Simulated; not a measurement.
# Sr8F15, PBE: a self-consistent calculation at fixed positions

Program: an electronic-structure code (development build), plane waves with its own PAW datasets. The cell is a crystal's, with a point defect. It was generated, and needn't be a real material.

## Input

Lengths are in Å, energies in eV and positions fractional. Keys for the starting density, mixing and convergence are left out.

```yaml
crystal:
  lattice:
    - [0.0, 5.78575221, 5.78575221]
    - [5.78575221, 0.0, 5.78575221]
    - [5.78575221, 5.78575221, 0.0]
  atoms:
    - { symbol: Sr, position: [0.0, 0.0, 0.0], spin: 0.25 }
    - { symbol: Sr, position: [0.0, 0.0, 0.5], spin: 0.25 }
    - { symbol: Sr, position: [0.0, 0.5, 0.0], spin: 0.25 }
    - { symbol: Sr, position: [0.0, 0.5, 0.5] }
    - { symbol: Sr, position: [0.5, 0.0, 0.0], spin: 0.25 }
    - { symbol: Sr, position: [0.5, 0.0, 0.5] }
    - { symbol: Sr, position: [0.5, 0.5, 0.0] }
    - { symbol: Sr, position: [0.5, 0.5, 0.5] }
    - { symbol: F, position: [0.125, 0.125, 0.125] }
    - { symbol: F, position: [0.125, 0.125, 0.625] }
    - { symbol: F, position: [0.125, 0.625, 0.125] }
    - { symbol: F, position: [0.125, 0.625, 0.625] }
    - { symbol: F, position: [0.625, 0.125, 0.125] }
    - { symbol: F, position: [0.625, 0.125, 0.625] }
    - { symbol: F, position: [0.625, 0.625, 0.125] }
    - { symbol: F, position: [0.625, 0.625, 0.625] }
    - { symbol: F, position: [0.375, 0.375, 0.375] }
    - { symbol: F, position: [0.375, 0.375, 0.875] }
    - { symbol: F, position: [0.375, 0.875, 0.375] }
    - { symbol: F, position: [0.375, 0.875, 0.875] }
    - { symbol: F, position: [0.875, 0.375, 0.375] }
    - { symbol: F, position: [0.875, 0.375, 0.875] }
    - { symbol: F, position: [0.875, 0.875, 0.375] }
kpoints:
  mp_grid: { grid: [3, 3, 3], shift: [0.0, 0.0, 0.0] }
magnetization:
  spin_polarized: true
scf:
  occupations: { method: gaussian, width: 0.0483 }
hamiltonian:
  pseudopotentials: { kind: paw }
  xc: pbe
basis:
  ecutwfc: 420
```

## Result

- Free energy: -40525.3643 eV per cell, -1761.9724 eV per atom (its zero depends on the PAW datasets)
- Energy extrapolated to zero smearing: -40525.3643 eV per cell
- Valence electrons: 185
- k-points at the start of the run: 4
- Spin: collinear
- Total spin moment of the cell: about 1.0 μB

Electrons near each atom are the smooth valence density's integral over a sphere (radii in Å: Sr 1.40, F 0.96). The spheres may overlap, only waves up to 11 Å⁻¹ are summed, and the values aren't ionic charges. The spin moments are the program's own, from other spheres that don't overlap.

| Atom | Electrons | Spin moment, μB |
|---|---|---|
| Sr 1 | 8.06 | 0.03 |
| Sr 2 | 8.06 | 0.03 |
| Sr 3 | 8.06 | 0.03 |
| Sr 4 | 8.07 | 0.00 |
| Sr 5 | 8.06 | 0.03 |
| Sr 6 | 8.07 | 0.00 |
| Sr 7 | 8.07 | 0.00 |
| Sr 8 | 8.07 | 0.00 |
| F 9 | 6.72 | 0.01 |
| F 10 | 6.72 | 0.01 |
| F 11 | 6.72 | 0.01 |
| F 12 | 6.72 | 0.01 |
| F 13 | 6.72 | 0.01 |
| F 14 | 6.72 | 0.01 |
| F 15 | 6.72 | 0.01 |
| F 16 | 6.73 | 0.00 |
| F 17 | 6.73 | 0.00 |
| F 18 | 6.73 | 0.00 |
| F 19 | 6.73 | 0.00 |
| F 20 | 6.73 | 0.00 |
| F 21 | 6.73 | 0.00 |
| F 22 | 6.73 | 0.00 |
| F 23 | 6.73 | 0.00 |

Long-wave Fourier components of the smooth valence density, as its integral over the cell times exp(-iG·r), in electrons:

| h k l | d, Å | Re | Im |
|---|---|---|---|
| 0 1 0 | 6.681 | -4.72 | -4.70 |
| 1 0 0 | 6.681 | -4.72 | -4.70 |
| 0 0 1 | 6.681 | -4.72 | -4.70 |
| 1 1 1 | 6.681 | 4.72 | -4.70 |
| 0 1 1 | 5.786 | 0.00 | -6.57 |
| 1 0 1 | 5.786 | 0.00 | -6.57 |
| 1 1 0 | 5.786 | 0.00 | -6.57 |
| 0 1 -1 | 4.091 | -6.13 | 0.00 |
| 1 0 -1 | 4.091 | -6.13 | 0.00 |
| 1 1 2 | 4.091 | 6.13 | 0.00 |
| 1 2 1 | 4.091 | 6.13 | 0.00 |
| 1 -1 0 | 4.091 | -6.13 | 0.00 |
| 2 1 1 | 4.091 | 6.13 | 0.00 |
| 0 1 2 | 3.489 | 4.11 | -4.14 |

This state isn't known to be the ground state.
